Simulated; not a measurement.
# SiSe2, a composed functional: a self-consistent calculation at fixed positions

Program: an electronic-structure code (development build), plane waves with its own PAW datasets. The cell is a known structure type with other elements put in, at an estimated volume, with no exact symmetry. It was generated, and needn't be a real material.

## Input

Lengths are in Å, energies in eV and positions fractional. Keys for the starting density, mixing and convergence are left out.

```yaml
crystal:
  lattice:
    - [4.00993785, -0.03580303, -0.03143581]
    - [-2.03597506, 3.48422776, -0.0123347]
    - [-0.04928318, -0.05078329, 6.20543054]
  atoms:
    - { symbol: Si, position: [0.024268, 0.066343, 0.002679] }
    - { symbol: Se, position: [0.391336, 0.692281, 0.247373] }
    - { symbol: Se, position: [0.698117, 0.301745, 0.709669] }
kpoints:
  mp_grid: { grid: [5, 5, 3], shift: [0.5, 0.0, 0.5] }
magnetization:
  spin_polarized: false
scf:
  occupations: { method: fermi_dirac, width: 0.046 }
  lower_state_search: "off"
hamiltonian:
  pseudopotentials: { kind: paw }
  xc: { exchange: r2scan, correlation: pbesol }
basis:
  ecutwfc: 500
```

## Result

- Free energy: -11608.3338 eV per cell, -3869.4446 eV per atom (its zero depends on the PAW datasets)
- Energy extrapolated to zero smearing: -11608.3308 eV per cell
- Valence electrons: 36
- k-points at the start of the run: 38
- Spin: not polarised

Electrons near each atom are the smooth valence density's integral over a sphere (radii in Å: Si 1.40, Se 1.40). The spheres may overlap, only waves up to 11 Å⁻¹ are summed, and the values aren't ionic charges.

| Atom | Electrons |
|---|---|
| Si 1 | 2.68 |
| Se 2 | 14.77 |
| Se 3 | 14.72 |

Long-wave Fourier components of the smooth valence density, as its integral over the cell times exp(-iG·r), in electrons:

| h k l | d, Å | Re | Im |
|---|---|---|---|
| 0 0 1 | 6.204 | -0.58 | -0.42 |
| 1 -1 0 | 3.498 | -11.9 | 4.40 |
| 0 1 0 | 3.466 | -6.75 | -0.64 |
| 1 0 0 | 3.443 | -11.6 | 3.51 |
| 0 0 2 | 3.102 | -19.8 | -5.76 |
| 1 -1 -1 | 3.054 | -13.9 | 7.15 |
| 0 1 -1 | 3.047 | -18.6 | 1.86 |
| 1 -1 1 | 3.040 | 19.8 | -2.96 |
| 1 0 -1 | 3.039 | 18.6 | -7.94 |
| 0 1 1 | 3.005 | 21.7 | 2.85 |
| 1 0 1 | 2.983 | -15.2 | 2.23 |
| 0 1 -2 | 2.330 | 9.63 | -2.52 |
| 1 0 -2 | 2.330 | 5.79 | -3.38 |
| 1 -1 -2 | 2.327 | 11.5 | -7.16 |

This state isn't known to be the ground state.
